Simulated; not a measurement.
# Cs4H4, a composed functional: a self-consistent calculation at fixed positions

Program: an electronic-structure code (development build), plane waves with its own PAW datasets. The cell is a crystal's, with a point defect. It was generated, and needn't be a real material.

## Input

Lengths are in Å, energies in eV and positions fractional. Keys for the starting density, mixing and convergence are left out.

```yaml
crystal:
  lattice:
    - [-6.155892, 0.054017, 0.029765]
    - [-0.029765, -0.033629, 6.81043]
    - [3.038812, 6.686714, -3.453727]
  atoms:
    - { symbol: Cs, position: [0.995846, 0.993139, 0.981395] }
    - { symbol: Cs, position: [0.507059, 0.499042, 0.013693] }
    - { symbol: H, position: [0.751545, 0.264118, 0.509088] }
    - { symbol: Cs, position: [0.2508, 0.738832, 0.498946] }
    - { symbol: H, position: [0.765339, 0.74778, 0.500884] }
    - { symbol: Cs, position: [0.251436, 0.254728, 0.496587] }
    - { symbol: H, position: [0.999293, 0.500595, 0.005263] }
    - { symbol: H, position: [0.501858, 0.996774, 0.002931] }
kpoints:
  mp_grid: { grid: [3, 3, 3], shift: [0.0, 0.0, 0.5] }
magnetization:
  spin_polarized: false
scf:
  occupations: { method: fermi_dirac }
  lower_state_search: "off"
hamiltonian:
  pseudopotentials: { kind: paw }
  xc: { exchange: r2scan, correlation: pbesol }
total_charge: 1
basis:
  ecutwfc: 500
```

## Result

- Free energy: -22850.2173 eV per cell, -2856.2772 eV per atom (its zero depends on the PAW datasets)
- Energy extrapolated to zero smearing: -22850.1547 eV per cell
- Valence electrons: 39
- k-points at the start of the run: 14
- Spin: not polarised

Electrons near each atom are the smooth valence density's integral over a sphere (radii in Å: Cs 1.40, H 0.66). The spheres may overlap, only waves up to 11 Å⁻¹ are summed, and the values aren't ionic charges.

| Atom | Electrons |
|---|---|
| Cs 1 | 6.67 |
| Cs 2 | 6.67 |
| H 3 | 0.51 |
| Cs 4 | 6.68 |
| H 5 | 0.55 |
| Cs 6 | 6.69 |
| H 7 | 0.56 |
| H 8 | 0.56 |

Long-wave Fourier components of the smooth valence density, as its integral over the cell times exp(-iG·r), in electrons:

| h k l | d, Å | Re | Im |
|---|---|---|---|
| 0 0 1 | 6.696 | 0.14 | 0.03 |
| 0 1 -1 | 6.095 | 0.83 | -1.15 |
| 0 1 0 | 6.046 | -0.78 | 0.35 |
| 1 0 0 | 5.629 | 0.04 | -9.62 |
| 1 0 -1 | 5.557 | 0.18 | 9.21 |
| 1 1 -1 | 4.588 | 8.48 | -0.75 |
| 1 -1 0 | 4.545 | 8.42 | 0.00 |
| 1 1 0 | 3.795 | 6.68 | 0.58 |
| 1 -1 1 | 3.795 | 6.65 | -0.45 |
| 1 1 -2 | 3.774 | 6.57 | 0.43 |
| 0 1 -2 | 3.751 | -0.58 | -1.44 |
| 1 -1 -1 | 3.728 | 6.48 | -0.58 |
| 0 1 1 | 3.716 | 0.47 | 0.92 |
| 1 0 1 | 3.643 | -0.21 | 7.47 |

This state isn't known to be the ground state.
